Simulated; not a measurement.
# Ge3Zr2, PBE with spin-orbit coupling: a self-consistent calculation at fixed positions

Program: an electronic-structure code (development build), plane waves with its own PAW datasets. The cell is a crystal's, with a point defect. It was generated, and needn't be a real material.

## Input

Lengths are in Å, energies in eV and positions fractional. Keys for the starting density, mixing and convergence are left out.

```yaml
crystal:
  lattice:
    - [3.644756, 0.034846, -0.024358]
    - [1.753524, -7.493556, -0.193484]
    - [0.024173, -0.09106, -3.760262]
  atoms:
    - { symbol: Ge, position: [0.772752, 0.481348, 0.6668] }
    - { symbol: Ge, position: [0.244738, 0.486678, 0.207243] }
    - { symbol: Zr, position: [0.105915, 0.807834, 0.782599] }
    - { symbol: Zr, position: [0.885229, 0.246346, 0.291997] }
    - { symbol: Ge, position: [0.456371, 0.878233, 0.312926] }
kpoints:
  mp_grid: { grid: [5, 3, 5], shift: [0.5, 0.5, 0.5] }
magnetization:
  noncollinear: true
  spin_orbit: true
scf:
  occupations: { method: fermi_dirac }
hamiltonian:
  pseudopotentials: { kind: paw_fr }
  xc: pbe
basis:
  ecutwfc: 420
```

## Result

- Free energy: -21253.3168 eV per cell, -4250.6634 eV per atom (its zero depends on the PAW datasets)
- Energy extrapolated to zero smearing: -21253.2596 eV per cell
- Valence electrons: 66
- k-points at the start of the run: 38
- Spin: spinor wavefunctions, with every site's spin moment under 0.01 μB

Electrons near each atom are the smooth valence density's integral over a sphere (radii in Å: Ge 1.40, Zr 1.40). The spheres may overlap, only waves up to 11 Å⁻¹ are summed, and the values aren't ionic charges.

| Atom | Electrons |
|---|---|
| Ge 1 | 13.42 |
| Ge 2 | 13.36 |
| Zr 3 | 10.26 |
| Zr 4 | 10.26 |
| Ge 5 | 13.33 |

Long-wave Fourier components of the smooth valence density, as its integral over the cell times exp(-iG·r), in electrons:

| h k l | d, Å | Re | Im |
|---|---|---|---|
| 0 1 0 | 7.503 | -12.5 | 5.77 |
| 0 0 1 | 3.757 | -7.14 | -11.0 |
| 0 2 0 | 3.752 | 8.64 | 20.0 |
| 1 0 0 | 3.557 | 2.45 | -2.73 |
| 1 1 0 | 3.526 | 3.84 | -10.8 |
| 0 1 1 | 3.426 | -5.97 | -2.90 |
| 0 1 -1 | 3.296 | 5.57 | 4.18 |
| 1 -1 0 | 2.973 | -16.2 | 3.63 |
| 1 2 0 | 2.919 | -1.95 | -7.40 |
| 0 2 1 | 2.721 | 2.86 | -3.72 |
| 1 1 1 | 2.603 | 4.67 | 17.0 |
| 0 2 -1 | 2.592 | -6.12 | -3.32 |
| 1 0 1 | 2.585 | -9.72 | 1.45 |
| 1 0 -1 | 2.580 | 14.7 | -16.0 |

This state isn't known to be the ground state.
